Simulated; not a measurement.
# B3P2Sr2, r2SCAN: a self-consistent calculation at fixed positions

Program: an electronic-structure code (development build), plane waves with its own PAW datasets. The cell is a known structure type with other elements put in, then strained and with its atoms displaced. It was generated, and needn't be a real material.

## Input

Lengths are in Å, energies in eV and positions fractional. Keys for the starting density, mixing and convergence are left out.

```yaml
crystal:
  lattice:
    - [3.787776, -0.054785, 0.003246]
    - [2.004624, -7.87091, -0.056009]
    - [-0.003462, -0.030405, -4.216397]
  atoms:
    - { symbol: B, position: [0.999758, 0.005189, 0.00802] }
    - { symbol: P, position: [0.115724, 0.797289, 0.993298] }
    - { symbol: P, position: [0.872313, 0.216739, 0.045187] }
    - { symbol: B, position: [0.225417, 0.58537, 0.978588] }
    - { symbol: B, position: [0.781091, 0.436402, 0.039287] }
    - { symbol: Sr, position: [0.363198, 0.254207, 0.528885] }
    - { symbol: Sr, position: [0.627881, 0.721515, 0.521981] }
kpoints:
  mp_grid: { grid: [5, 3, 4], shift: [0.5, 0.5, 0.0] }
magnetization:
  spin_polarized: false
scf:
  occupations: { method: fermi_dirac }
  lower_state_search: "off"
hamiltonian:
  pseudopotentials: { kind: paw }
  xc: r2scan
basis:
  ecutwfc: 500
```

## Result

- Free energy: -9096.4597 eV per cell, -1299.4942 eV per atom (its zero depends on the PAW datasets)
- Energy extrapolated to zero smearing: -9096.4308 eV per cell
- Valence electrons: 39
- k-points at the start of the run: 31
- Spin: not polarised

Electrons near each atom are the smooth valence density's integral over a sphere (radii in Å: B 1.15, P 1.39, Sr 1.40). The spheres may overlap, only waves up to 11 Å⁻¹ are summed, and the values aren't ionic charges.

| Atom | Electrons |
|---|---|
| B 1 | 3.45 |
| P 2 | 5.65 |
| P 3 | 5.55 |
| B 4 | 2.93 |
| B 5 | 2.81 |
| Sr 6 | 8.15 |
| Sr 7 | 8.17 |

Long-wave Fourier components of the smooth valence density, as its integral over the cell times exp(-iG·r), in electrons:

| h k l | d, Å | Re | Im |
|---|---|---|---|
| 0 1 0 | 7.840 | -1.78 | 0.01 |
| 0 0 1 | 4.216 | -0.53 | 0.99 |
| 0 2 0 | 3.920 | -12.3 | -1.85 |
| 0 1 1 | 3.736 | 0.32 | 0.07 |
| 1 1 0 | 3.705 | -0.22 | -0.98 |
| 0 1 -1 | 3.691 | 2.12 | 0.47 |
| 1 0 0 | 3.657 | -1.49 | -0.10 |
| 1 2 0 | 3.109 | 6.12 | 1.69 |
| 1 -1 0 | 3.026 | 5.50 | -0.53 |
| 0 2 1 | 2.892 | 8.71 | 0.07 |
| 0 2 -1 | 2.850 | 7.95 | 2.42 |
| 1 1 1 | 2.785 | 9.16 | -0.69 |
| 1 1 -1 | 2.781 | 10.7 | 1.82 |
| 1 0 -1 | 2.770 | 8.27 | 1.33 |

This state isn't known to be the ground state.
